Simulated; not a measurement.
# Nd2Pd2P2, PBE +U: a self-consistent calculation at fixed positions

Program: an electronic-structure code (development build), plane waves with its own PAW datasets. The cell is strained, with displaced atoms. It was generated, and needn't be a real material.

## Input

Lengths are in Å, energies in eV and positions fractional. Keys for the starting density, mixing and convergence are left out.

```yaml
crystal:
  lattice:
    - [2.169276, 3.827098, 0.099886]
    - [-2.121168, 3.799323, 0.11224]
    - [-0.02248, 0.222842, 7.693637]
  atoms:
    - { symbol: Nd, position: [0.01, 0.999059, 0.482968], spin: 3.0 }
    - { symbol: Nd, position: [0.983811, 0.005964, 0.011145], spin: 3.0 }
    - { symbol: Pd, position: [0.65895, 0.700338, 0.761267], spin: 1.0 }
    - { symbol: Pd, position: [0.356803, 0.349941, 0.244975], spin: 1.0 }
    - { symbol: P, position: [0.342573, 0.336256, 0.746093], spin: 0.0 }
    - { symbol: P, position: [0.683856, 0.64676, 0.247787], spin: 0.0 }
kpoints:
  mp_grid: { grid: [5, 5, 3], shift: [0.5, 0.0, 0.0] }
magnetization:
  spin_polarized: true
scf:
  occupations: { method: fermi_dirac }
hamiltonian:
  pseudopotentials: { kind: paw }
  xc: pbe
  hubbard:
    projectors: all-electron-ortho-atomic
    sites:
      - { species: Nd, l: f, u_eff: 5.87 }
      - { species: Pd, l: d, u_eff: 0.61 }
total_charge: -1
basis:
  ecutwfc: 420
```

## Result

- Free energy: -30110.1001 eV per cell, -5018.3500 eV per atom (its zero depends on the PAW datasets)
- Energy extrapolated to zero smearing: -30110.0465 eV per cell
- Valence electrons: 75
- k-points at the start of the run: 38
- Spin: collinear
- Total spin moment of the cell: about 6.8 μB

Electrons near each atom are the smooth valence density's integral over a sphere (radii in Å: Nd 1.40, Pd 1.40, P 1.39). The spheres may overlap, only waves up to 11 Å⁻¹ are summed, and the values aren't ionic charges. The spin moments are the program's own, from other spheres that don't overlap.

| Atom | Electrons | Spin moment, μB |
|---|---|---|
| Nd 1 | 11.52 | 3.12 |
| Nd 2 | 11.55 | 3.11 |
| Pd 3 | 17.50 | 0.00 |
| Pd 4 | 17.58 | 0.01 |
| P 5 | 4.66 | -0.03 |
| P 6 | 4.76 | -0.03 |

Long-wave Fourier components of the smooth valence density, as its integral over the cell times exp(-iG·r), in electrons:

| h k l | d, Å | Re | Im |
|---|---|---|---|
| 0 0 1 | 7.684 | 1.71 | -2.16 |
| 0 0 2 | 3.842 | -16.0 | 1.48 |
| 1 1 0 | 3.808 | 1.89 | 2.73 |
| 1 0 0 | 3.759 | -1.86 | 1.35 |
| 0 1 0 | 3.717 | 1.34 | 1.55 |
| 1 1 1 | 3.492 | 17.6 | -5.46 |
| 1 0 1 | 3.407 | -17.4 | 1.13 |
| 0 1 1 | 3.391 | -19.1 | 2.76 |
| 1 0 -1 | 3.347 | 15.9 | 2.34 |
| 1 1 -1 | 3.338 | -18.6 | 6.32 |
| 0 1 -1 | 3.304 | 18.0 | -2.15 |
| 1 1 2 | 2.785 | 24.7 | -2.46 |
| 1 0 2 | 2.718 | 23.1 | -0.37 |
| 0 1 2 | 2.717 | 20.1 | -1.14 |

This state isn't known to be the ground state. An open f shell has many self-consistent states, and a run often ends in a higher one.
